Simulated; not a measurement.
# CuC2N2S2, PBE +U: a self-consistent calculation at fixed positions

Program: an electronic-structure code (development build), plane waves with its own PAW datasets. The cell matches entry 1559345 of the Crystallography Open Database, at 1.035 times its volume per atom.

## Input

Lengths are in Å, energies in eV and positions fractional. Keys for the starting density, mixing and convergence are left out.

```yaml
crystal:
  lattice:
    - [3.961677, 0.0, 0.0]
    - [1.679906, 5.247799, 0.0]
    - [0.527335, 1.117991, 6.012787]
  atoms:
    - { symbol: Cu, position: [0.0, 0.0, 0.0], spin: 1.0 }
    - { symbol: C, position: [0.22451, 0.51547, 0.78756] }
    - { symbol: C, position: [0.77549, 0.48453, 0.21244] }
    - { symbol: "N", position: [0.84415, 0.28463, 0.15861] }
    - { symbol: "N", position: [0.15585, 0.71537, 0.84139] }
    - { symbol: S, position: [0.32667, 0.22294, 0.71543] }
    - { symbol: S, position: [0.67333, 0.77706, 0.28457] }
kpoints:
  mp_grid: { grid: [5, 4, 3], shift: [0.0, 0.5, 0.0] }
magnetization:
  spin_polarized: true
  magnetic_field: -17.56
scf:
  occupations: { method: cold, width: 0.1908 }
hamiltonian:
  pseudopotentials: { kind: paw }
  xc: pbe
  hubbard:
    projectors: all-electron-ortho-atomic
    sites: [{ species: Cu, l: d, u: 4.84, j: 0.43 }]
basis:
  ecutwfc: 420
```

## Result

- Free energy: -9696.2522 eV per cell, -1385.1789 eV per atom (its zero depends on the PAW datasets)
- Energy extrapolated to zero smearing: -9696.2522 eV per cell
- Valence electrons: 49
- k-points at the start of the run: 30
- Spin: collinear
- Total spin moment of the cell: about -1.0 μB

Electrons near each atom are the smooth valence density's integral over a sphere (radii in Å: Cu 1.40, C 1.06, N 1.02, S 1.32). The spheres may overlap, only waves up to 11 Å⁻¹ are summed, and the values aren't ionic charges. The spin moments are the program's own, from other spheres that don't overlap.

| Atom | Electrons | Spin moment, μB |
|---|---|---|
| Cu 1 | 18.74 | -0.46 |
| C 2 | 4.83 | 0.00 |
| C 3 | 4.83 | 0.00 |
| N 4 | 5.38 | -0.04 |
| N 5 | 5.38 | -0.04 |
| S 6 | 5.56 | -0.06 |
| S 7 | 5.56 | -0.06 |

Eigenvalues of the Hubbard occupation matrices (spin up; spin down):

- Cu 1 3d: 0.58 0.99 0.99 0.99 1.00; 0.98 0.99 0.99 0.99 1.00

Long-wave Fourier components of the smooth valence density, as the integral over the cell of the density times exp(-iG·r), in electrons:

| h k l | d, Å | Re | Im |
|---|---|---|---|
| 0 0 1 | 6.013 | 21.9 | 0.00 |
| 0 1 0 | 5.159 | 10.3 | 0.00 |
| 0 1 1 | 4.326 | 14.2 | 0.00 |
| 1 0 0 | 3.772 | 17.8 | 0.00 |
| 0 1 -1 | 3.603 | 13.5 | 0.00 |
| 1 1 0 | 3.591 | 14.1 | 0.00 |
| 1 1 1 | 3.313 | 7.99 | 0.00 |
| 1 0 1 | 3.234 | 32.2 | 0.00 |
| 1 0 -1 | 3.157 | 3.43 | 0.00 |
| 0 0 2 | 3.006 | 3.17 | 0.00 |
| 1 1 -1 | 2.894 | 27.2 | 0.00 |
| 0 1 2 | 2.833 | 9.84 | 0.00 |
| 1 -1 0 | 2.690 | 10.4 | 0.00 |
| 0 2 0 | 2.580 | 7.89 | 0.00 |

This state isn't known to be the ground state.
